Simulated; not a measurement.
# Mn7Si7, r2SCAN: a self-consistent calculation at fixed positions

Program: an electronic-structure code (development build), plane waves with its own PAW datasets. The cell is a slab in vacuum. It was generated, and needn't be a real material.

## Input

Lengths are in Å, energies in eV and positions fractional. Keys for the starting density, mixing and convergence are left out.

```yaml
crystal:
  lattice:
    - [3.542074, 0.0, 0.0]
    - [0.114596, 4.913722, 0.0]
    - [0.0, 0.0, 22.015117]
  atoms:
    - { symbol: Mn, position: [0.432003, 0.267285, 0.053612] }
    - { symbol: Mn, position: [0.811418, 0.70324, 0.12919] }
    - { symbol: Mn, position: [0.380953, 0.133513, 0.197341] }
    - { symbol: Mn, position: [0.850259, 0.66223, 0.284845] }
    - { symbol: Mn, position: [0.380689, 0.12183, 0.372316] }
    - { symbol: Mn, position: [0.98729, 0.560874, 0.448874] }
    - { symbol: Mn, position: [0.433331, 0.104164, 0.523789] }
    - { symbol: Si, position: [0.256254, 0.742885, 0.03602] }
    - { symbol: Si, position: [0.850208, 0.23089, 0.110056] }
    - { symbol: Si, position: [0.410893, 0.661125, 0.20089] }
    - { symbol: Si, position: [0.826593, 0.153363, 0.265555] }
    - { symbol: Si, position: [0.383439, 0.657621, 0.375573] }
    - { symbol: Si, position: [0.900823, 0.137459, 0.431113] }
    - { symbol: Si, position: [0.604031, 0.580144, 0.52104] }
kpoints:
  mp_grid: { grid: [5, 4, 1], shift: [0.5, 0.5, 0.0] }
magnetization:
  spin_polarized: false
scf:
  occupations: { method: fermi_dirac }
  lower_state_search: "off"
hamiltonian:
  pseudopotentials: { kind: paw }
  xc: r2scan
basis:
  ecutwfc: 500
```

## Result

- Free energy: -31782.4576 eV per cell, -2270.1755 eV per atom (its zero depends on the PAW datasets)
- Energy extrapolated to zero smearing: -31782.0094 eV per cell
- Valence electrons: 133
- k-points at the start of the run: 10
- Spin: not polarised

Electrons near each atom are the smooth valence density's integral over a sphere (radii in Å: Mn 1.40, Si 1.40). The spheres may overlap, only waves up to 11 Å⁻¹ are summed, and the values aren't ionic charges.

| Atom | Electrons |
|---|---|
| Mn 1 | 14.73 |
| Mn 2 | 14.64 |
| Mn 3 | 14.71 |
| Mn 4 | 14.38 |
| Mn 5 | 14.80 |
| Mn 6 | 15.03 |
| Mn 7 | 14.08 |
| Si 8 | 2.98 |
| Si 9 | 4.06 |
| Si 10 | 3.66 |
| Si 11 | 3.45 |
| Si 12 | 3.52 |
| Si 13 | 3.88 |
| Si 14 | 3.41 |

Long-wave Fourier components of the smooth valence density, as its integral over the cell times exp(-iG·r), in electrons:

| h k l | d, Å | Re | Im |
|---|---|---|---|
| 0 0 1 | 22.015 | -15.9 | -72.3 |
| 0 0 2 | 11.008 | 14.3 | -8.46 |
| 0 0 3 | 7.338 | -18.9 | -21.1 |
| 0 0 4 | 5.504 | 4.63 | -4.60 |
| 0 1 0 | 4.914 | 2.55 | -9.59 |
| 0 1 1 | 4.796 | -1.48 | 0.51 |
| 0 1 -1 | 4.796 | -5.55 | 0.85 |
| 0 1 2 | 4.487 | -5.52 | -17.2 |
| 0 1 -2 | 4.487 | -0.65 | -11.1 |
| 0 0 5 | 4.403 | -7.35 | -4.05 |
| 0 1 3 | 4.083 | -8.33 | 7.32 |
| 0 1 -3 | 4.083 | 2.54 | -11.6 |
| 0 0 6 | 3.669 | 0.79 | -11.0 |
| 0 1 4 | 3.666 | -7.55 | -6.95 |

This state isn't known to be the ground state.
